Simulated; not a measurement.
# Rb2Ti2, HSE06: a self-consistent calculation at fixed positions

Program: an electronic-structure code (development build), plane waves with its own PAW datasets. The cell is a known structure type with other elements put in, at an estimated volume. It was generated, and needn't be a real material.

## Input

Lengths are in Å, energies in eV and positions fractional. Keys for the starting density, mixing and convergence are left out.

```yaml
crystal:
  lattice:
    - [4.19437704, 0.0, 0.0]
    - [-2.09718852, 3.63243924, 0.0]
    - [0.0, 0.0, 6.8729111]
  atoms:
    - { symbol: Rb, position: [0.0, 0.0, 0.0] }
    - { symbol: Rb, position: [0.0, 0.0, 0.5] }
    - { symbol: Ti, position: [0.3333, 0.6667, 0.25], spin: 1.0 }
    - { symbol: Ti, position: [0.6666, 0.3333, 0.75], spin: -1.0 }
kpoints:
  mp_grid: { grid: [3, 3, 2], shift: [0, 0, 0] }
magnetization:
  spin_polarized: true
scf:
  occupations: { method: fermi_dirac }
hamiltonian:
  pseudopotentials: { kind: paw }
  xc: hse06
basis:
  ecutwfc: 420
```

## Result

The hybrid ran on the mesh above. Its free energy and density were then corrected to a 5×5×3 mesh, by adding the change that a PBE run showed between the two meshes.

- Free energy: -11527.6786 eV per cell, -2881.9196 eV per atom (its zero depends on the PAW datasets)
- Valence electrons: 42
- Spin: collinear
- Total spin moment of the cell: about 0.0 μB

Electrons near each atom are the smooth valence density's integral over a sphere (radii in Å: Rb 1.40, Ti 1.40). The spheres may overlap, only waves up to 11 Å⁻¹ are summed, and the values aren't ionic charges. The spin moments are the program's own, from other spheres that don't overlap.

| Atom | Electrons | Spin moment, μB |
|---|---|---|
| Rb 1 | 7.69 | 0.05 |
| Rb 2 | 7.69 | -0.05 |
| Ti 3 | 10.75 | 2.19 |
| Ti 4 | 10.75 | -2.19 |

Long-wave Fourier components of the smooth valence density, as its integral over the cell times exp(-iG·r), in electrons:

| h k l | d, Å | Re | Im |
|---|---|---|---|
| 0 1 0 | 3.632 | 1.63 | 0.00 |
| 1 0 0 | 3.632 | 1.62 | 0.00 |
| 1 -1 0 | 3.632 | 1.62 | 0.00 |
| 0 0 2 | 3.437 | -6.56 | -0.08 |
| 0 1 1 | 3.212 | 13.2 | 0.01 |
| 0 1 -1 | 3.212 | -13.2 | 0.01 |
| 1 0 1 | 3.212 | -13.2 | -0.01 |
| 1 0 -1 | 3.212 | 13.2 | 0.00 |
| 1 -1 1 | 3.212 | 13.2 | 0.01 |
| 1 -1 -1 | 3.212 | -13.2 | 0.00 |
| 0 1 2 | 2.496 | 12.5 | -0.02 |
| 0 1 -2 | 2.496 | 12.5 | 0.02 |
| 1 0 2 | 2.496 | 12.5 | -0.02 |
| 1 0 -2 | 2.496 | 12.5 | 0.03 |

This state isn't known to be the ground state.
